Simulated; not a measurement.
# Fe2N4C2, a composed functional: a self-consistent calculation at fixed positions

Program: an electronic-structure code (development build), plane waves with its own PAW datasets. The cell is strained, with displaced atoms. It was generated, and needn't be a real material.

## Input

Lengths are in Å, energies in eV and positions fractional. Keys for the starting density, mixing and convergence are left out.

```yaml
crystal:
  lattice:
    - [1.647003, 2.900371, 0.143416]
    - [-1.743766, 2.956237, 0.142317]
    - [0.003161, 0.474421, 9.503218]
  atoms:
    - { symbol: Fe, position: [0.9967, 0.014825, 0.496689] }
    - { symbol: Fe, position: [0.00567, 0.999257, 0.996786] }
    - { symbol: "N", position: [0.660097, 0.665317, 0.378029] }
    - { symbol: "N", position: [0.347254, 0.319389, 0.876281] }
    - { symbol: "N", position: [0.653284, 0.668317, 0.115484] }
    - { symbol: "N", position: [0.3383, 0.341419, 0.61831] }
    - { symbol: C, position: [0.65902, 0.668925, 0.251356] }
    - { symbol: C, position: [0.332797, 0.327049, 0.748788] }
kpoints:
  mp_grid: { grid: [6, 6, 2], shift: [0.0, 0.5, 0.5] }
magnetization:
  spin_polarized: false
scf:
  occupations: { method: fermi_dirac, width: 0.1273 }
  lower_state_search: "off"
hamiltonian:
  pseudopotentials: { kind: paw }
  xc: { exchange: { b88: 0.4, slater: 0.6 }, correlation: pbesol }
basis:
  ecutwfc: 420
```

## Result

- Free energy: -10854.6306 eV per cell, -1356.8288 eV per atom (its zero depends on the PAW datasets)
- Energy extrapolated to zero smearing: -10854.3047 eV per cell
- Valence electrons: 60
- k-points at the start of the run: 36
- Spin: not polarised

Electrons near each atom are the smooth valence density's integral over a sphere (radii in Å: Fe 1.40, N 1.02, C 1.06). The spheres may overlap, only waves up to 11 Å⁻¹ are summed, and the values aren't ionic charges.

| Atom | Electrons |
|---|---|
| Fe 1 | 15.30 |
| Fe 2 | 15.29 |
| N 3 | 5.29 |
| N 4 | 5.26 |
| N 5 | 5.09 |
| N 6 | 5.21 |
| C 7 | 5.07 |
| C 8 | 5.22 |

Long-wave Fourier components of the smooth valence density, as the integral over the cell of the density times exp(-iG·r), in electrons:

| h k l | d, Å | Re | Im |
|---|---|---|---|
| 0 0 1 | 9.469 | -0.04 | 0.09 |
| 0 0 2 | 4.734 | 22.4 | 1.14 |
| 0 0 3 | 3.156 | 0.18 | -0.21 |
| 0 1 0 | 2.974 | 14.0 | -1.10 |
| 1 1 0 | 2.916 | 14.3 | -1.29 |
| 1 0 0 | 2.889 | 12.9 | -0.25 |
| 0 1 1 | 2.876 | 11.7 | 1.15 |
| 1 1 1 | 2.868 | -11.5 | -0.05 |
| 1 0 1 | 2.804 | 10.4 | -0.45 |
| 0 1 -1 | 2.799 | -10.6 | 0.98 |
| 1 0 -1 | 2.725 | -10.5 | -0.52 |
| 1 1 -1 | 2.713 | 10.7 | 0.47 |
| 1 1 2 | 2.600 | 22.5 | -0.63 |
| 0 1 2 | 2.574 | 22.1 | 0.37 |

This state isn't known to be the ground state. Spin polarisation was switched off, and a magnetic state may lie much lower.
